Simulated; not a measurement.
# Ga8Se8, PBE: a self-consistent calculation at fixed positions

Program: an electronic-structure code (development build), plane waves with its own PAW datasets. The cell is a slab in vacuum. It was generated, and needn't be a real material.

## Input

Lengths are in Å, energies in eV and positions fractional. Keys for the starting density, mixing and convergence are left out.

```yaml
crystal:
  lattice:
    - [6.584221, 0.0, 0.0]
    - [-0.445889, -4.558353, 0.0]
    - [0.0, 0.0, 22.791779]
  atoms:
    - { symbol: Ga, position: [0.693978, 0.860693, 0.373694] }
    - { symbol: Ga, position: [0.342256, 0.653774, 0.082998] }
    - { symbol: Ga, position: [0.365203, 0.146291, 0.20553] }
    - { symbol: Ga, position: [0.695662, 0.368145, 0.497018] }
    - { symbol: Se, position: [0.435139, 0.076236, 0.371214] }
    - { symbol: Se, position: [0.59737, 0.444881, 0.081946] }
    - { symbol: Se, position: [0.60745, 0.936387, 0.206218] }
    - { symbol: Se, position: [0.456185, 0.587896, 0.496461] }
    - { symbol: Se, position: [0.211573, 0.807493, 0.320852] }
    - { symbol: Se, position: [0.795254, 0.702686, 0.024723] }
    - { symbol: Se, position: [0.823028, 0.241519, 0.26202] }
    - { symbol: Se, position: [0.246689, 0.323243, 0.552619] }
    - { symbol: Ga, position: [0.087783, 0.496363, 0.378435] }
    - { symbol: Ga, position: [0.955465, 0.026436, 0.086001] }
    - { symbol: Ga, position: [0.954539, 0.51696, 0.20373] }
    - { symbol: Ga, position: [0.077828, 0.015423, 0.493997] }
kpoints:
  mp_grid: { grid: [3, 4, 1], shift: [0.0, 0.5, 0.0] }
magnetization:
  spin_polarized: false
scf:
  occupations: { method: fermi_dirac }
  lower_state_search: "off"
hamiltonian:
  pseudopotentials: { kind: paw }
  xc: pbe
basis:
  ecutwfc: 420
```

## Result

- Free energy: -74002.8430 eV per cell, -4625.1777 eV per atom (its zero depends on the PAW datasets)
- Energy extrapolated to zero smearing: -74002.7625 eV per cell
- Valence electrons: 232
- k-points at the start of the run: 6
- Spin: not polarised

Electrons near each atom are the smooth valence density's integral over a sphere (radii in Å: Ga 1.40, Se 1.40). The spheres may overlap, only waves up to 11 Å⁻¹ are summed, and the values aren't ionic charges.

| Atom | Electrons |
|---|---|
| Ga 1 | 12.15 |
| Ga 2 | 12.23 |
| Ga 3 | 12.40 |
| Ga 4 | 12.39 |
| Se 5 | 15.53 |
| Se 6 | 15.60 |
| Se 7 | 15.54 |
| Se 8 | 15.63 |
| Se 9 | 15.51 |
| Se 10 | 15.36 |
| Se 11 | 15.49 |
| Se 12 | 15.35 |
| Ga 13 | 12.16 |
| Ga 14 | 11.86 |
| Ga 15 | 12.30 |
| Ga 16 | 11.95 |

Long-wave Fourier components of the smooth valence density, as its integral over the cell times exp(-iG·r), in electrons:

| h k l | d, Å | Re | Im |
|---|---|---|---|
| 0 0 1 | 22.792 | -30.7 | -119 |
| 0 0 2 | 11.396 | 27.9 | -14.1 |
| 0 0 3 | 7.597 | -17.3 | -19.5 |
| 1 0 0 | 6.553 | -15.4 | 4.37 |
| 1 0 1 | 6.298 | 16.5 | 40.2 |
| 1 0 -1 | 6.298 | -4.92 | 27.8 |
| 0 0 4 | 5.698 | 22.7 | -35.2 |
| 1 0 2 | 5.681 | 0.65 | 1.66 |
| 1 0 -2 | 5.681 | -16.2 | -7.16 |
| 1 0 3 | 4.962 | 19.8 | 14.7 |
| 1 0 -3 | 4.962 | 6.10 | -5.32 |
| 0 0 5 | 4.558 | -11.4 | -2.65 |
| 0 1 0 | 4.558 | -4.30 | 0.17 |
| 0 1 1 | 4.470 | 1.49 | 5.35 |

This state isn't known to be the ground state.
